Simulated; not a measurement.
# Pd3La, r2SCAN: a self-consistent calculation at fixed positions

Program: an electronic-structure code (development build), plane waves with its own PAW datasets. The cell is strained, with displaced atoms. It was generated, and needn't be a real material.

## Input

Lengths are in Å, energies in eV and positions fractional. Keys for the starting density, mixing and convergence are left out.

```yaml
crystal:
  lattice:
    - [4.023967, -0.015279, 0.023705]
    - [-0.015279, 4.201546, -0.009306]
    - [0.023705, -0.009306, 4.133663]
  atoms:
    - { symbol: Pd, position: [0.957567, 0.502952, 0.50799] }
    - { symbol: Pd, position: [0.521446, 0.023057, 0.504048] }
    - { symbol: Pd, position: [0.510021, 0.506978, 0.009496] }
    - { symbol: La, position: [0.015609, 0.97224, 0.976891] }
kpoints:
  mp_grid: { grid: [5, 4, 4], shift: [0.0, 0.5, 0.0] }
magnetization:
  spin_polarized: false
scf:
  occupations: { method: fermi_dirac, width: 0.0171 }
  lower_state_search: "off"
hamiltonian:
  pseudopotentials: { kind: paw }
  xc: r2scan
basis:
  ecutwfc: 500
```

## Result

- Free energy: -27224.8226 eV per cell, -6806.2057 eV per atom (its zero depends on the PAW datasets)
- Energy extrapolated to zero smearing: -27224.8221 eV per cell
- Valence electrons: 65
- k-points at the start of the run: 40
- Spin: not polarised

Electrons near each atom are the smooth valence density's integral over a sphere (radii in Å: Pd 1.40, La 1.40). The spheres may overlap, only waves up to 11 Å⁻¹ are summed, and the values aren't ionic charges.

| Atom | Electrons |
|---|---|
| Pd 1 | 17.45 |
| Pd 2 | 17.45 |
| Pd 3 | 17.44 |
| La 4 | 8.49 |

Long-wave Fourier components of the smooth valence density, as its integral over the cell times exp(-iG·r), in electrons:

| h k l | d, Å | Re | Im |
|---|---|---|---|
| 0 1 0 | 4.201 | -8.29 | -0.06 |
| 0 0 1 | 4.133 | -8.10 | 1.14 |
| 1 0 0 | 4.024 | -8.38 | 5.88 |
| 0 1 -1 | 2.953 | -7.58 | 1.67 |
| 0 1 1 | 2.940 | -7.63 | 3.57 |
| 1 -1 0 | 2.917 | -7.29 | -4.56 |
| 1 0 1 | 2.900 | -7.38 | -2.68 |
| 1 1 0 | 2.895 | -6.88 | -0.57 |
| 1 0 -1 | 2.867 | -7.15 | -5.59 |
| 1 -1 1 | 2.396 | 30.4 | 0.98 |
| 1 1 1 | 2.377 | 29.6 | -2.01 |
| 1 -1 -1 | 2.370 | 29.5 | 2.80 |
| 1 1 -1 | 2.365 | 29.5 | -0.22 |
| 0 2 0 | 2.101 | 25.1 | -2.73 |

This state isn't known to be the ground state.
